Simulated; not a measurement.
# O2Be2Br6, PBE: a self-consistent calculation at fixed positions

Program: an electronic-structure code (development build), plane waves with its own PAW datasets. The cell is a known structure type with other elements put in, then strained and with its atoms displaced. It was generated, and needn't be a real material.

## Input

Lengths are in Å, energies in eV and positions fractional. Keys for the starting density, mixing and convergence are left out.

```yaml
crystal:
  lattice:
    - [0.00796, 3.779699, 0.125966]
    - [8.23134, -1.872462, -0.102703]
    - [3.689879, -0.270479, -8.172295]
  atoms:
    - { symbol: O, position: [0.67629, 0.473111, 0.568182] }
    - { symbol: O, position: [0.380297, 0.55996, 0.40852] }
    - { symbol: Be, position: [0.202568, 0.383826, 0.676658] }
    - { symbol: Be, position: [0.781796, 0.594849, 0.306399] }
    - { symbol: Br, position: [0.348393, 0.664696, 0.742022] }
    - { symbol: Br, position: [0.643205, 0.339321, 0.252952] }
    - { symbol: Br, position: [0.629721, 0.229891, 0.951836] }
    - { symbol: Br, position: [0.420423, 0.77787, 0.052941] }
    - { symbol: Br, position: [0.026069, 0.100623, 0.645202] }
    - { symbol: Br, position: [0.971702, 0.899455, 0.335957] }
kpoints:
  mp_grid: { grid: [5, 3, 3], shift: [0.0, 0.0, 0.0] }
magnetization:
  spin_polarized: false
scf:
  occupations: { method: methfessel_paxton, width: 0.2539 }
  lower_state_search: "off"
hamiltonian:
  pseudopotentials: { kind: paw }
  xc: pbe
basis:
  ecutwfc: 420
```

## Result

- Free energy: -18014.1186 eV per cell, -1801.4119 eV per atom (its zero depends on the PAW datasets)
- Energy extrapolated to zero smearing: -18014.1052 eV per cell
- Valence electrons: 58
- k-points at the start of the run: 23
- Spin: not polarised

Electrons near each atom are the smooth valence density's integral over a sphere (radii in Å: O 0.95, Be 1.31, Br 1.40). The spheres may overlap, only waves up to 11 Å⁻¹ are summed, and the values aren't ionic charges.

| Atom | Electrons |
|---|---|
| O 1 | 5.39 |
| O 2 | 5.41 |
| Be 3 | 1.33 |
| Be 4 | 1.83 |
| Br 5 | 5.80 |
| Br 6 | 5.87 |
| Br 7 | 5.81 |
| Br 8 | 5.82 |
| Br 9 | 5.85 |
| Br 10 | 5.80 |

Long-wave Fourier components of the smooth valence density, as its integral over the cell times exp(-iG·r), in electrons:

| h k l | d, Å | Re | Im |
|---|---|---|---|
| 0 0 1 | 8.141 | -6.97 | -1.41 |
| 0 1 0 | 7.487 | -7.99 | 1.01 |
| 0 1 1 | 7.206 | 9.39 | -0.24 |
| 0 1 -1 | 4.632 | 4.64 | -1.06 |
| 0 1 2 | 4.434 | -3.42 | -1.50 |
| 0 2 1 | 4.113 | -5.25 | 1.74 |
| 0 0 2 | 4.070 | -0.42 | -0.14 |
| 0 2 0 | 3.743 | -0.15 | -1.27 |
| 1 0 0 | 3.687 | -8.44 | 1.98 |
| 1 -1 0 | 3.632 | 2.75 | 0.35 |
| 0 2 2 | 3.603 | 0.23 | -0.84 |
| 1 -1 -1 | 3.542 | -7.16 | 2.04 |
| 1 0 1 | 3.406 | -1.42 | 1.10 |
| 1 0 -1 | 3.313 | -6.13 | -1.42 |

This state isn't known to be the ground state.
